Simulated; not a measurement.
# RhO2H2, PBE +U with spin-orbit coupling: a self-consistent calculation at fixed positions

Program: an electronic-structure code (development build), plane waves with its own PAW datasets. The cell is a known structure type with other elements put in, at an estimated volume. It was generated, and needn't be a real material.

## Input

Lengths are in Å, energies in eV and positions fractional. Keys for the starting density, mixing and convergence are left out.

```yaml
crystal:
  lattice:
    - [3.199004, 0.0, 0.0]
    - [-1.599502, 2.77042, 0.0]
    - [0.0, 0.0, 4.712361]
  atoms:
    - { symbol: Rh, position: [0.0, 0.0, 0.0], spin: 1, spin_axis: [0.0, 0.0, 1.0] }
    - { symbol: O, position: [0.3333, 0.6667, 0.2153] }
    - { symbol: O, position: [0.6667, 0.3333, 0.7847] }
    - { symbol: H, position: [0.3333, 0.6667, 0.4537] }
    - { symbol: H, position: [0.6667, 0.3333, 0.5463] }
kpoints:
  mp_grid: { grid: [6, 6, 4], shift: [0.0, 0.0, 0.5] }
magnetization:
  noncollinear: true
  spin_orbit: true
scf:
  occupations: { method: fermi_dirac, width: 0.0183 }
hamiltonian:
  pseudopotentials: { kind: paw_fr }
  xc: pbe
  hubbard:
    projectors: all-electron-ortho-atomic
    sites: [{ species: Rh, l: d, u_eff: 1.99 }]
basis:
  ecutwfc: 420
```

## Result

- Free energy: -7567.1553 eV per cell, -1513.4311 eV per atom (its zero depends on the PAW datasets)
- Energy extrapolated to zero smearing: -7567.1549 eV per cell
- Valence electrons: 31
- k-points at the start of the run: 42
- Spin: spinor wavefunctions
- Total spin moment of the cell: about (0.0, 0.0, 1.0) μB

Electrons near each atom are the smooth valence density's integral over a sphere (radii in Å: Rh 1.40, O 0.95, H 0.66). The spheres may overlap, only waves up to 11 Å⁻¹ are summed, and the values aren't ionic charges. The spin moments are the program's own, under a smooth weight round each atom that overlaps its neighbours', so an atom can show some of a neighbour's spin and they needn't add up to the total.

| Atom | Electrons | Spin moment (x, y, z), μB |
|---|---|---|
| Rh 1 | 16.43 | 0.00, 0.00, 0.69 |
| O 2 | 5.73 | 0.00, 0.00, 0.13 |
| O 3 | 5.73 | 0.00, 0.00, 0.13 |
| H 4 | 0.74 | 0.00, 0.00, 0.08 |
| H 5 | 0.74 | 0.00, 0.00, 0.08 |

Eigenvalues of the Hubbard occupation matrices (spin and orbital together):

- Rh 1 4d: 0.27 0.27 0.57 0.73 0.99 0.99 0.99 0.99 0.99 0.99

Long-wave Fourier components of the smooth valence density, as its integral over the cell times exp(-iG·r), in electrons:

| h k l | d, Å | Re | Im |
|---|---|---|---|
| 0 0 1 | 4.712 | 14.7 | 0.00 |
| 0 1 0 | 2.770 | 5.36 | 0.00 |
| 1 0 0 | 2.770 | 5.36 | 0.00 |
| 1 -1 0 | 2.770 | 5.36 | 0.00 |
| 0 1 1 | 2.388 | 14.6 | 0.00 |
| 0 1 -1 | 2.388 | 1.73 | 0.00 |
| 1 0 1 | 2.388 | 1.73 | 0.00 |
| 1 0 -1 | 2.388 | 14.6 | 0.00 |
| 1 -1 1 | 2.388 | 14.6 | 0.00 |
| 1 -1 -1 | 2.388 | 1.73 | 0.00 |
| 0 0 2 | 2.356 | 2.36 | 0.00 |
| 0 1 2 | 1.795 | 9.17 | 0.00 |
| 0 1 -2 | 1.795 | 6.18 | 0.00 |
| 1 0 2 | 1.795 | 6.18 | 0.00 |

This state isn't known to be the ground state.
